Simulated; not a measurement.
# Na2Hg, PBE: a self-consistent calculation at fixed positions

Program: an electronic-structure code (development build), plane waves with its own PAW datasets. The cell is a known structure type with other elements put in, at an estimated volume. It was generated, and needn't be a real material.

## Input

Lengths are in Å, energies in eV and positions fractional. Keys for the starting density, mixing and convergence are left out.

```yaml
crystal:
  lattice:
    - [3.619501, 0.0, 0.0]
    - [-1.80975, 3.134586, 0.0]
    - [0.0, 0.0, 5.899663]
  atoms:
    - { symbol: Na, position: [0.33333, 0.66667, 0.261] }
    - { symbol: Na, position: [0.66667, 0.33333, 0.796] }
    - { symbol: Hg, position: [0.0, 0.0, 0.028] }
kpoints:
  mp_grid: { grid: [6, 6, 3], shift: [0.0, 0.0, 0.5] }
magnetization:
  spin_polarized: false
scf:
  occupations: { method: methfessel_paxton, width: 0.0515 }
  lower_state_search: "off"
hamiltonian:
  pseudopotentials: { kind: paw }
  xc: pbe
basis:
  ecutwfc: 420
```

## Result

- Free energy: -16784.2177 eV per cell, -5594.7392 eV per atom (its zero depends on the PAW datasets)
- Energy extrapolated to zero smearing: -16784.2174 eV per cell
- Valence electrons: 38
- k-points at the start of the run: 17
- Spin: not polarised

Electrons near each atom are the smooth valence density's integral over a sphere (radii in Å: Na 1.40, Hg 1.40). The spheres may overlap, only waves up to 11 Å⁻¹ are summed, and the values aren't ionic charges.

| Atom | Electrons |
|---|---|
| Na 1 | 8.71 |
| Na 2 | 8.72 |
| Hg 3 | 18.83 |

Long-wave Fourier components of the smooth valence density, as its integral over the cell times exp(-iG·r), in electrons:

| h k l | d, Å | Re | Im |
|---|---|---|---|
| 0 0 1 | 5.900 | 19.1 | -3.40 |
| 1 0 0 | 3.135 | 6.19 | 0.00 |
| 0 1 0 | 3.135 | 6.19 | 0.00 |
| 1 -1 0 | 3.135 | 6.19 | 0.00 |
| 0 0 2 | 2.950 | -0.48 | 0.26 |
| 1 0 1 | 2.768 | -0.12 | 0.06 |
| 1 0 -1 | 2.768 | 21.5 | 3.86 |
| 1 -1 1 | 2.768 | 21.5 | -3.86 |
| 1 -1 -1 | 2.768 | -0.12 | -0.06 |
| 0 1 1 | 2.768 | 21.5 | -3.86 |
| 0 1 -1 | 2.768 | -0.12 | -0.06 |
| 1 0 2 | 2.148 | 11.2 | -4.15 |
| 1 0 -2 | 2.148 | 15.2 | 5.62 |
| 0 1 2 | 2.148 | 15.2 | -5.62 |

This state isn't known to be the ground state.
